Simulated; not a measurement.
# S4, HSE06: a self-consistent calculation at fixed positions

Program: an electronic-structure code (development build), plane waves with its own PAW datasets. The cell is a known structure type with other elements put in, then strained and with its atoms displaced. It was generated, and needn't be a real material.

## Input

Lengths are in Å, energies in eV and positions fractional. Keys for the starting density, mixing and convergence are left out.

```yaml
crystal:
  lattice:
    - [2.873805, 5.072486, -0.239969]
    - [-2.955851, 5.119856, -0.197316]
    - [-0.06955, -0.411676, 9.443138]
  atoms:
    - { symbol: S, position: [0.338587, 0.337997, 0.33475] }
    - { symbol: S, position: [0.66932, 0.676742, 0.843107] }
    - { symbol: S, position: [0.330515, 0.330123, 0.16712] }
    - { symbol: S, position: [0.664434, 0.67018, 0.665148] }
kpoints:
  mp_grid: { grid: [3, 3, 1], shift: [0, 0, 0] }
magnetization:
  spin_polarized: false
scf:
  occupations: { method: fermi_dirac }
hamiltonian:
  pseudopotentials: { kind: paw }
  xc: hse06
basis:
  ecutwfc: 420
```

## Result

The hybrid ran on the mesh above. Its free energy and density were then corrected to a 4×4×2 mesh, by adding the change that a PBE run showed between the two meshes.

- Free energy: -3602.3774 eV per cell, -900.5944 eV per atom (its zero depends on the PAW datasets)
- Valence electrons: 24
- k-points at the start of the run: 5
- Spin: not polarised

Electrons near each atom are the smooth valence density's integral over a sphere (radii in Å: S 1.32). The spheres may overlap, only waves up to 11 Å⁻¹ are summed, and the values aren't ionic charges.

| Atom | Electrons |
|---|---|
| S 1 | 6.07 |
| S 2 | 5.83 |
| S 3 | 6.07 |
| S 4 | 5.83 |

Long-wave Fourier components of the smooth valence density, as its integral over the cell times exp(-iG·r), in electrons:

| h k l | d, Å | Re | Im |
|---|---|---|---|
| 0 0 1 | 9.416 | 0.19 | -0.12 |
| 0 1 0 | 5.094 | -8.55 | 0.21 |
| 1 1 0 | 5.081 | -9.07 | 0.24 |
| 1 0 0 | 5.019 | -8.82 | 0.05 |
| 0 0 2 | 4.708 | -7.74 | 0.24 |
| 1 1 -1 | 4.643 | -12.7 | 0.06 |
| 0 1 -1 | 4.537 | 12.4 | -0.17 |
| 1 0 -1 | 4.536 | 12.2 | 0.05 |
| 0 1 1 | 4.426 | -12.0 | 0.53 |
| 1 0 1 | 4.329 | -11.6 | 0.29 |
| 1 1 1 | 4.318 | 11.2 | -0.45 |
| 1 1 -2 | 3.613 | 3.37 | -0.40 |
| 1 0 -2 | 3.534 | 3.30 | 0.47 |
| 0 1 -2 | 3.510 | 3.17 | 0.38 |

This state isn't known to be the ground state.
